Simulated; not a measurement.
# Ni2O4, a composed functional: a self-consistent calculation at fixed positions

Program: an electronic-structure code (development build), plane waves with its own PAW datasets. The cell is a known structure type with other elements put in, at an estimated volume. It was generated, and needn't be a real material.

## Input

Lengths are in Å, energies in eV and positions fractional. Keys for the starting density, mixing and convergence are left out.

```yaml
crystal:
  lattice:
    - [4.316539, 0.0, 0.0]
    - [0.0, 4.316539, 0.0]
    - [0.0, 0.0, 2.985321]
  atoms:
    - { symbol: Ni, position: [0.0, 0.0, 0.0], spin: 2.0 }
    - { symbol: Ni, position: [0.5, 0.5, 0.5], spin: 2.0 }
    - { symbol: O, position: [0.3058, 0.3058, 0.0] }
    - { symbol: O, position: [0.1942, 0.8058, 0.5] }
    - { symbol: O, position: [0.6942, 0.6942, 0.0] }
    - { symbol: O, position: [0.8058, 0.1942, 0.5] }
kpoints:
  mp_grid: { grid: [3, 3, 4], shift: [0, 0, 0] }
magnetization:
  spin_polarized: true
scf:
  occupations: { method: fermi_dirac }
hamiltonian:
  pseudopotentials: { kind: paw }
  xc:
    exchange: hjs_pbesol
    correlation: pbesol
    exx: { coeff: 0.195, omega: 0.219 }
basis:
  ecutwfc: 420
```

## Result

- Free energy: -13863.9988 eV per cell, -2310.6665 eV per atom (its zero depends on the PAW datasets)
- Energy extrapolated to zero smearing: -13863.9670 eV per cell
- Valence electrons: 60
- k-points at the start of the run: 9
- Spin: collinear
- Total spin moment of the cell: about 0.0 μB

Electrons near each atom are the smooth valence density's integral over a sphere (radii in Å: Ni 1.38, O 0.95). The spheres may overlap, only waves up to 11 Å⁻¹ are summed, and the values aren't ionic charges. The spin moments are the program's own, from other spheres that don't overlap.

| Atom | Electrons | Spin moment, μB |
|---|---|---|
| Ni 1 | 18.71 | 0.50 |
| Ni 2 | 18.71 | 0.50 |
| O 3 | 5.59 | -0.24 |
| O 4 | 5.59 | -0.24 |
| O 5 | 5.59 | -0.24 |
| O 6 | 5.59 | -0.24 |

Long-wave Fourier components of the smooth valence density, as the integral over the cell of the density times exp(-iG·r), in electrons:

| h k l | d, Å | Re | Im |
|---|---|---|---|
| 1 1 0 | 3.052 | 28.8 | 0.00 |
| 1 -1 0 | 3.052 | 28.8 | 0.00 |
| 0 1 1 | 2.455 | 18.8 | 0.00 |
| 0 1 -1 | 2.455 | 18.8 | 0.00 |
| 1 0 1 | 2.455 | 18.8 | 0.00 |
| 1 0 -1 | 2.455 | 18.8 | 0.00 |
| 0 2 0 | 2.158 | 12.2 | 0.00 |
| 2 0 0 | 2.158 | 12.2 | 0.00 |
| 1 1 1 | 2.134 | -11.4 | 0.00 |
| 1 1 -1 | 2.134 | -11.4 | 0.00 |
| 1 -1 1 | 2.134 | 11.4 | 0.00 |
| 1 -1 -1 | 2.134 | 11.4 | 0.00 |
| 1 2 0 | 1.930 | 6.85 | 0.00 |
| 1 -2 0 | 1.930 | -6.85 | 0.00 |

This state isn't known to be the ground state.
